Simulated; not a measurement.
# TaGa3, r2SCAN: a self-consistent calculation at fixed positions

Program: an electronic-structure code (development build), plane waves with its own PAW datasets. The cell matches entry 1522718 of the Crystallography Open Database, at 1.027 times its volume per atom.

## Input

Lengths are in Å, energies in eV and positions fractional. Keys for the starting density, mixing and convergence are left out.

```yaml
crystal:
  lattice:
    - [-1.91465693, 1.91465693, 4.39019333]
    - [1.91465693, -1.91465693, 4.39019333]
    - [1.91465693, 1.91465693, -4.39019333]
  atoms:
    - { symbol: Ta, position: [0.0, 0.0, 0.0] }
    - { symbol: Ga, position: [0.75, 0.25, 0.5] }
    - { symbol: Ga, position: [0.25, 0.75, 0.5] }
    - { symbol: Ga, position: [0.5, 0.5, 0.0] }
kpoints:
  mp_grid: { grid: [5, 5, 7], shift: [0.5, 0.5, 0.0] }
magnetization:
  spin_polarized: false
scf:
  occupations: { method: methfessel_paxton, width: 0.0165 }
  lower_state_search: "off"
hamiltonian:
  pseudopotentials: { kind: paw }
  xc: r2scan
basis:
  ecutwfc: 500
```

## Result

- Free energy: -21315.9038 eV per cell, -5328.9759 eV per atom (its zero depends on the PAW datasets)
- Energy extrapolated to zero smearing: -21315.9038 eV per cell
- Valence electrons: 52
- k-points at the start of the run: 54
- Spin: not polarised

Electrons near each atom are the smooth valence density's integral over a sphere (radii in Å: Ta 1.40, Ga 1.40). The spheres may overlap, only waves up to 11 Å⁻¹ are summed, and the values aren't ionic charges.

| Atom | Electrons |
|---|---|
| Ta 1 | 11.20 |
| Ga 2 | 12.15 |
| Ga 3 | 12.15 |
| Ga 4 | 12.23 |

Long-wave Fourier components of the smooth valence density, as its integral over the cell times exp(-iG·r), in electrons:

| h k l | d, Å | Re | Im |
|---|---|---|---|
| 1 1 -1 | 4.390 | -1.53 | 0.00 |
| 0 1 0 | 3.510 | -2.05 | 0.00 |
| 0 1 -1 | 3.510 | -2.05 | 0.00 |
| 1 0 0 | 3.510 | -2.05 | 0.00 |
| 1 0 -1 | 3.510 | -2.05 | 0.00 |
| 0 0 1 | 2.708 | -2.82 | 0.00 |
| 1 -1 0 | 2.708 | -2.84 | 0.00 |
| 1 2 -2 | 2.325 | -3.33 | 0.00 |
| 1 2 -1 | 2.325 | -3.33 | 0.00 |
| 2 1 -2 | 2.325 | -3.33 | 0.00 |
| 2 1 -1 | 2.325 | -3.33 | 0.00 |
| 0 2 -1 | 2.305 | 27.5 | 0.00 |
| 1 1 0 | 2.305 | 27.5 | 0.00 |
| 1 1 -2 | 2.305 | 27.5 | 0.00 |

This state isn't known to be the ground state.
